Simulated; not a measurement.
# Si2EuAu2, a composed functional: a self-consistent calculation at fixed positions

Program: an electronic-structure code (development build), plane waves with its own PAW datasets. The cell matches entry 1510397 of the Crystallography Open Database, at 1.046 times its volume per atom.

## Input

Lengths are in Å, energies in eV and positions fractional. Keys for the starting density, mixing and convergence are left out.

```yaml
crystal:
  lattice:
    - [-2.21423231, 2.21423231, 5.13811541]
    - [2.21423231, -2.21423231, 5.13811541]
    - [2.21423231, 2.21423231, -5.13811541]
  atoms:
    - { symbol: Si, position: [0.38, 0.38, 0.0] }
    - { symbol: Si, position: [0.62, 0.62, 0.0] }
    - { symbol: Eu, position: [0.0, 0.0, 0.0], spin: 7.0 }
    - { symbol: Au, position: [0.75, 0.25, 0.5] }
    - { symbol: Au, position: [0.25, 0.75, 0.5] }
kpoints:
  mp_grid: { grid: [3, 3, 4], shift: [0, 0, 0] }
magnetization:
  spin_polarized: true
scf:
  occupations: { method: fermi_dirac }
hamiltonian:
  pseudopotentials: { kind: paw }
  xc: { exchange: pbe, correlation: pbe, exx: { coeff: 0.125 } }
basis:
  ecutwfc: 420
```

## Result

The hybrid ran on the mesh above. Its free energy and density were then corrected to a 5×5×6 mesh, by adding the change that a PBE run showed between the two meshes.

- Free energy: -36340.3370 eV per cell, -7268.0674 eV per atom (its zero depends on the PAW datasets)
- Valence electrons: 63
- k-points at the start of the run: 14
- Spin: collinear
- Total spin moment of the cell: about 6.9 μB

Electrons near each atom are the smooth valence density's integral over a sphere (radii in Å: Si 1.40, Eu 1.40, Au 1.40). The spheres may overlap, only waves up to 11 Å⁻¹ are summed, and the values aren't ionic charges. The spin moments are the program's own, from other spheres that don't overlap.

| Atom | Electrons | Spin moment, μB |
|---|---|---|
| Si 1 | 3.39 | -0.02 |
| Si 2 | 3.39 | -0.02 |
| Eu 3 | 14.79 | 6.80 |
| Au 4 | 17.97 | -0.02 |
| Au 5 | 17.97 | -0.02 |

Long-wave Fourier components of the smooth valence density, as its integral over the cell times exp(-iG·r), in electrons:

| h k l | d, Å | Re | Im |
|---|---|---|---|
| 1 1 -1 | 5.138 | -17.9 | 0.00 |
| 0 1 0 | 4.067 | 9.18 | 0.00 |
| 0 1 -1 | 4.067 | 9.19 | 0.00 |
| 1 0 0 | 4.067 | 9.18 | 0.00 |
| 1 0 -1 | 4.067 | 9.19 | 0.00 |
| 0 0 1 | 3.131 | -11.9 | 0.00 |
| 1 -1 0 | 3.131 | -11.9 | 0.00 |
| 1 2 -2 | 2.709 | 9.73 | 0.00 |
| 1 2 -1 | 2.709 | 9.72 | 0.00 |
| 2 1 -2 | 2.709 | 9.73 | 0.00 |
| 2 1 -1 | 2.709 | 9.72 | 0.00 |
| 0 2 -1 | 2.674 | 29.7 | 0.00 |
| 1 1 0 | 2.674 | 29.7 | 0.00 |
| 1 1 -2 | 2.674 | 29.8 | 0.00 |

This state isn't known to be the ground state.
